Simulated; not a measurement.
# Mo2Se2RuIr, PBE: a self-consistent calculation at fixed positions

Program: an electronic-structure code (development build), plane waves with its own PAW datasets. The cell is a crystal's, with a point defect. It was generated, and needn't be a real material.

## Input

Lengths are in Å, energies in eV and positions fractional. Keys for the starting density, mixing and convergence are left out.

```yaml
crystal:
  lattice:
    - [5.043968, -0.046123, 0.091919]
    - [-0.044441, 4.904445, 0.057248]
    - [0.155031, 0.100209, 8.706572]
  atoms:
    - { symbol: Mo, position: [0.997352, 0.987012, 0.590766] }
    - { symbol: Mo, position: [0.506215, 0.477667, 0.414919] }
    - { symbol: Se, position: [0.018792, 0.044111, 0.026228] }
    - { symbol: Se, position: [0.441927, 0.566712, 0.985665] }
    - { symbol: Ru, position: [0.059226, 0.495102, 0.281577] }
    - { symbol: Ir, position: [0.455218, 0.024954, 0.700421] }
kpoints:
  mp_grid: { grid: [4, 4, 2], shift: [0.0, 0.5, 0.0] }
magnetization:
  spin_polarized: false
scf:
  occupations: { method: fermi_dirac }
  lower_state_search: "off"
hamiltonian:
  pseudopotentials: { kind: paw }
  xc: pbe
basis:
  ecutwfc: 420
```

## Result

- Free energy: -38649.6335 eV per cell, -6441.6056 eV per atom (its zero depends on the PAW datasets)
- Energy extrapolated to zero smearing: -38649.4157 eV per cell
- Valence electrons: 93
- k-points at the start of the run: 16
- Spin: not polarised

Electrons near each atom are the smooth valence density's integral over a sphere (radii in Å: Mo 1.40, Se 1.40, Ru 1.40, Ir 1.40). The spheres may overlap, only waves up to 11 Å⁻¹ are summed, and the values aren't ionic charges.

| Atom | Electrons |
|---|---|
| Mo 1 | 12.07 |
| Mo 2 | 12.03 |
| Se 3 | 14.50 |
| Se 4 | 14.50 |
| Ru 5 | 14.58 |
| Ir 6 | 15.50 |

Long-wave Fourier components of the smooth valence density, as its integral over the cell times exp(-iG·r), in electrons:

| h k l | d, Å | Re | Im |
|---|---|---|---|
| 0 0 1 | 8.700 | 0.38 | -0.30 |
| 1 0 0 | 5.041 | -0.28 | -14.6 |
| 0 1 0 | 4.903 | 1.27 | -1.40 |
| 1 0 1 | 4.432 | 1.70 | -20.4 |
| 0 0 2 | 4.350 | 12.5 | -5.00 |
| 0 1 1 | 4.315 | -1.52 | 34.5 |
| 1 0 -1 | 4.295 | 3.04 | 11.1 |
| 0 1 -1 | 4.229 | -0.17 | -28.1 |
| 1 -1 0 | 3.548 | 17.3 | 7.65 |
| 1 1 0 | 3.482 | 18.5 | -1.25 |
| 1 0 2 | 3.354 | -0.95 | -9.50 |
| 1 -1 1 | 3.295 | 17.6 | 11.4 |
| 0 1 2 | 3.293 | -0.47 | -27.6 |
| 1 1 1 | 3.280 | 17.0 | -7.64 |

This state isn't known to be the ground state.
